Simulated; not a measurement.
# Ca2B4Ir4, a composed functional: a self-consistent calculation at fixed positions

Program: an electronic-structure code (development build), plane waves with its own PAW datasets. The cell is a known structure type with other elements put in, then strained and with its atoms displaced. It was generated, and needn't be a real material.

## Input

Lengths are in Å, energies in eV and positions fractional. Keys for the starting density, mixing and convergence are left out.

```yaml
crystal:
  lattice:
    - [-0.013731, 4.386861, 2.769712]
    - [-0.020921, -4.51934, 2.976421]
    - [5.112197, 0.070339, -2.903892]
  atoms:
    - { symbol: Ca, position: [0.97431, 0.982663, 0.978334] }
    - { symbol: Ca, position: [0.764786, 0.2669, 0.494486] }
    - { symbol: B, position: [0.314106, 0.699137, 0.005885] }
    - { symbol: B, position: [0.624302, 0.28244, 0.981191] }
    - { symbol: B, position: [0.428937, 0.565481, 0.472093] }
    - { symbol: B, position: [0.063682, 0.94444, 0.524851] }
    - { symbol: Ir, position: [0.36646, 0.366665, 0.737994] }
    - { symbol: Ir, position: [0.625434, 0.613338, 0.252216] }
    - { symbol: Ir, position: [0.372081, 0.897616, 0.746857] }
    - { symbol: Ir, position: [0.138489, 0.60764, 0.244327] }
kpoints:
  mp_grid: { grid: [4, 4, 4], shift: [0.0, 0.0, 0.5] }
magnetization:
  spin_polarized: false
scf:
  occupations: { method: fermi_dirac }
  lower_state_search: "off"
hamiltonian:
  pseudopotentials: { kind: paw }
  xc: { exchange: rpbe, correlation: none }
basis:
  ecutwfc: 420
```

## Result

- Free energy: -51486.3740 eV per cell, -5148.6374 eV per atom (its zero depends on the PAW datasets)
- Energy extrapolated to zero smearing: -51486.3503 eV per cell
- Valence electrons: 100
- k-points at the start of the run: 32
- Spin: not polarised

Electrons near each atom are the smooth valence density's integral over a sphere (radii in Å: Ca 1.40, B 1.15, Ir 1.40). The spheres may overlap, only waves up to 11 Å⁻¹ are summed, and the values aren't ionic charges.

| Atom | Electrons |
|---|---|
| Ca 1 | 8.65 |
| Ca 2 | 8.66 |
| B 3 | 3.41 |
| B 4 | 4.04 |
| B 5 | 3.91 |
| B 6 | 3.72 |
| Ir 7 | 16.77 |
| Ir 8 | 16.94 |
| Ir 9 | 17.00 |
| Ir 10 | 16.83 |

Long-wave Fourier components of the smooth valence density, as the integral over the cell of the density times exp(-iG·r), in electrons:

| h k l | d, Å | Re | Im |
|---|---|---|---|
| 0 0 1 | 5.095 | -1.06 | 0.89 |
| 0 1 -1 | 4.457 | -11.6 | -16.4 |
| 1 -1 0 | 4.449 | 0.57 | -0.50 |
| 0 1 0 | 4.418 | -13.0 | 9.87 |
| 1 0 -1 | 4.302 | -12.7 | 11.0 |
| 1 0 0 | 4.272 | -12.8 | -13.4 |
| 1 -1 1 | 3.353 | 10.1 | 1.02 |
| 1 -1 -1 | 3.349 | 2.84 | -0.78 |
| 1 1 -1 | 2.871 | 0.01 | 5.23 |
| 0 1 -2 | 2.811 | 17.0 | -16.1 |
| 0 1 1 | 2.783 | 18.4 | 21.9 |
| 1 0 -2 | 2.770 | 20.0 | 17.6 |
| 1 0 1 | 2.746 | 16.8 | -14.1 |
| 1 -2 1 | 2.602 | -4.41 | -6.67 |

This state isn't known to be the ground state.
